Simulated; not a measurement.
# LaAlO3, r2SCAN: a self-consistent calculation at fixed positions

Program: an electronic-structure code (development build), plane waves with its own PAW datasets. The cell is strained, with displaced atoms. It was generated, and needn't be a real material.

## Input

Lengths are in Å, energies in eV and positions fractional. Keys for the starting density, mixing and convergence are left out.

```yaml
crystal:
  lattice:
    - [3.842228, -0.011018, 0.00868]
    - [-0.011018, 3.871455, -0.005765]
    - [0.00868, -0.005765, 3.850052]
  atoms:
    - { symbol: La, position: [0.970931, 0.997932, 0.041695] }
    - { symbol: Al, position: [0.507973, 0.467252, 0.504193] }
    - { symbol: O, position: [0.03081, 0.529967, 0.50121] }
    - { symbol: O, position: [0.477009, 0.027367, 0.455727] }
    - { symbol: O, position: [0.460896, 0.46619, 0.999646] }
kpoints:
  mp_grid: { grid: [5, 5, 5], shift: [0.0, 0.0, 0.0] }
magnetization:
  spin_polarized: false
scf:
  occupations: { method: tetrahedron }
  lower_state_search: "off"
hamiltonian:
  pseudopotentials: { kind: paw }
  xc: r2scan
basis:
  ecutwfc: 500
```

## Result

- Free energy: -8520.1036 eV per cell, -1704.0207 eV per atom (its zero depends on the PAW datasets)
- Valence electrons: 32
- k-points at the start of the run: 63
- Spin: not polarised

Electrons near each atom are the smooth valence density's integral over a sphere (radii in Å: La 1.40, Al 1.40, O 0.95). The spheres may overlap, only waves up to 11 Å⁻¹ are summed, and the values aren't ionic charges.

| Atom | Electrons |
|---|---|
| La 1 | 8.14 |
| Al 2 | 3.95 |
| O 3 | 5.81 |
| O 4 | 5.86 |
| O 5 | 5.80 |

Long-wave Fourier components of the smooth valence density, as the integral over the cell of the density times exp(-iG·r), in electrons:

| h k l | d, Å | Re | Im |
|---|---|---|---|
| 0 1 0 | 3.871 | -0.32 | -1.17 |
| 0 0 1 | 3.850 | -0.47 | -2.83 |
| 1 0 0 | 3.842 | -0.48 | -1.93 |
| 1 -1 0 | 2.735 | -0.52 | -0.72 |
| 0 1 -1 | 2.734 | -0.34 | 1.24 |
| 0 1 1 | 2.726 | -0.75 | -2.96 |
| 1 0 1 | 2.726 | -0.82 | 1.29 |
| 1 1 0 | 2.719 | -0.89 | 4.36 |
| 1 0 -1 | 2.713 | -0.85 | 0.63 |
| 1 -1 1 | 2.235 | 12.1 | 1.93 |
| 1 -1 -1 | 2.224 | 12.5 | 1.13 |
| 1 1 1 | 2.222 | 11.9 | 0.92 |
| 1 1 -1 | 2.220 | 11.6 | 0.03 |
| 0 2 0 | 1.936 | 9.23 | -0.86 |

This state isn't known to be the ground state.
